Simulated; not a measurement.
# PbAs2O6, a composed functional: a self-consistent calculation at fixed positions

Program: an electronic-structure code (development build), plane waves with its own PAW datasets. The cell is a known structure type with other elements put in, at an estimated volume. It was generated, and needn't be a real material.

## Input

Lengths are in Å, energies in eV and positions fractional. Keys for the starting density, mixing and convergence are left out.

```yaml
crystal:
  lattice:
    - [4.91472, 0.0, 0.0]
    - [-2.45736, 4.256274, 0.0]
    - [0.0, 0.0, 4.954531]
  atoms:
    - { symbol: Pb, position: [0.0, 0.0, 0.0] }
    - { symbol: As, position: [0.3333, 0.6667, 0.5] }
    - { symbol: As, position: [0.6667, 0.3333, 0.5] }
    - { symbol: O, position: [0.6243, 0.0, 0.2913] }
    - { symbol: O, position: [0.0, 0.6243, 0.2913] }
    - { symbol: O, position: [0.3757, 0.3757, 0.2913] }
    - { symbol: O, position: [0.0, 0.3757, 0.7087] }
    - { symbol: O, position: [0.3757, 0.0, 0.7087] }
    - { symbol: O, position: [0.6243, 0.6243, 0.7087] }
kpoints:
  mp_grid: { grid: [3, 3, 2], shift: [0, 0, 0] }
magnetization:
  spin_polarized: false
scf:
  occupations: { method: fermi_dirac }
hamiltonian:
  pseudopotentials: { kind: paw }
  xc: { exchange: pbe, correlation: pbe, exx: { coeff: 0.147 } }
basis:
  ecutwfc: 420
```

## Result

The hybrid ran on the mesh above. Its free energy and density were then corrected to a 4×4×4 mesh, by adding the change that a PBE run showed between the two meshes.

- Free energy: -25019.6163 eV per cell, -2779.9574 eV per atom (its zero depends on the PAW datasets)
- Valence electrons: 80
- k-points at the start of the run: 8
- Spin: not polarised

Electrons near each atom are the smooth valence density's integral over a sphere (radii in Å: Pb 1.40, As 1.40, O 0.95). The spheres may overlap, only waves up to 11 Å⁻¹ are summed, and the values aren't ionic charges.

| Atom | Electrons |
|---|---|
| Pb 1 | 12.02 |
| As 2 | 15.93 |
| As 3 | 15.93 |
| O 4 | 5.80 |
| O 5 | 5.80 |
| O 6 | 5.80 |
| O 7 | 5.80 |
| O 8 | 5.80 |
| O 9 | 5.80 |

Long-wave Fourier components of the smooth valence density, as its integral over the cell times exp(-iG·r), in electrons:

| h k l | d, Å | Re | Im |
|---|---|---|---|
| 0 0 1 | 4.955 | -22.3 | 0.00 |
| 0 1 0 | 4.256 | -6.19 | 0.00 |
| 1 0 0 | 4.256 | -6.19 | 0.00 |
| 1 -1 0 | 4.256 | -6.20 | 0.00 |
| 1 0 1 | 3.228 | 19.2 | 0.00 |
| 1 0 -1 | 3.228 | 19.2 | 0.00 |
| 0 1 1 | 3.228 | 19.2 | 0.00 |
| 0 1 -1 | 3.228 | 19.2 | 0.00 |
| 1 -1 1 | 3.228 | 19.2 | 0.00 |
| 1 -1 -1 | 3.228 | 19.2 | 0.00 |
| 0 0 2 | 2.477 | 3.21 | 0.00 |
| 1 1 0 | 2.457 | 12.1 | 0.00 |
| 1 -2 0 | 2.457 | 12.1 | 0.00 |
| 2 -1 0 | 2.457 | 12.1 | 0.00 |

This state isn't known to be the ground state.
